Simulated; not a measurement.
# Dy2Cl4, PBE +U: a self-consistent calculation at fixed positions

Program: an electronic-structure code (development build), plane waves with its own PAW datasets. The cell is a known structure type with other elements put in, at an estimated volume. It was generated, and needn't be a real material.

## Input

Lengths are in Å, energies in eV and positions fractional. Keys for the starting density, mixing and convergence are left out.

```yaml
crystal:
  lattice:
    - [3.33863096, 3.33863096, 0.0]
    - [-3.33863096, 3.33863096, 0.0]
    - [0.0, 0.0, 6.67726192]
  symmetry: { detect: false, time_reversal: true }
  atoms:
    - { symbol: Dy, position: [0.0, 0.0, 0.0], spin: 4.0 }
    - { symbol: Dy, position: [0.5, 0.5, 0.5], spin: -4.0 }
    - { symbol: Cl, position: [0.5, 0.0, 0.25] }
    - { symbol: Cl, position: [0.0, 0.5, 0.75] }
    - { symbol: Cl, position: [0.5, 0.0, 0.75] }
    - { symbol: Cl, position: [0.0, 0.5, 0.25] }
kpoints:
  mp_grid: { grid: [4, 4, 3], shift: [0.5, 0.5, 0.0] }
magnetization:
  spin_polarized: true
scf:
  occupations: { method: gaussian, width: 0.0117 }
hamiltonian:
  pseudopotentials: { kind: paw }
  xc: pbe
  hubbard:
    projectors: all-electron-ortho-atomic
    sites: [{ species: Dy, l: f, u_eff: 5.11 }]
basis:
  ecutwfc: 420
```

## Result

- Free energy: -25541.1378 eV per cell, -4256.8563 eV per atom (its zero depends on the PAW datasets)
- Energy extrapolated to zero smearing: -25541.1378 eV per cell
- Valence electrons: 68
- k-points at the start of the run: 24
- Spin: collinear
- Total spin moment of the cell: about 0.0 μB

Electrons near each atom are the smooth valence density's integral over a sphere (radii in Å: Dy 1.40, Cl 1.28). The spheres may overlap, only waves up to 11 Å⁻¹ are summed, and the values aren't ionic charges. The spin moments are the program's own, from other spheres that don't overlap.

| Atom | Electrons | Spin moment, μB |
|---|---|---|
| Dy 1 | 17.92 | 3.99 |
| Dy 2 | 17.92 | -3.99 |
| Cl 3 | 6.30 | 0.00 |
| Cl 4 | 6.30 | 0.00 |
| Cl 5 | 6.30 | 0.00 |
| Cl 6 | 6.30 | 0.00 |

Long-wave Fourier components of the smooth valence density, as the integral over the cell of the density times exp(-iG·r), in electrons:

| h k l | d, Å | Re | Im |
|---|---|---|---|
| 0 1 1 | 3.855 | 29.6 | 0.00 |
| 0 1 -1 | 3.855 | 29.6 | 0.00 |
| 1 0 1 | 3.855 | 29.6 | 0.00 |
| 1 0 -1 | 3.855 | 29.6 | 0.00 |
| 1 1 0 | 3.339 | 11.1 | 0.00 |
| 0 0 2 | 3.339 | 11.1 | 0.00 |
| 1 -1 0 | 3.339 | 11.1 | 0.00 |
| 0 2 0 | 2.361 | 30.3 | 0.00 |
| 1 1 2 | 2.361 | 30.3 | 0.00 |
| 1 1 -2 | 2.361 | 30.3 | 0.00 |
| 1 -1 2 | 2.361 | 30.3 | 0.00 |
| 1 -1 -2 | 2.361 | 30.3 | 0.00 |
| 2 0 0 | 2.361 | 30.3 | 0.00 |
| 1 2 1 | 2.013 | 17.8 | 0.00 |

This state isn't known to be the ground state. An open f shell has many self-consistent states, and a run often ends in a higher one.
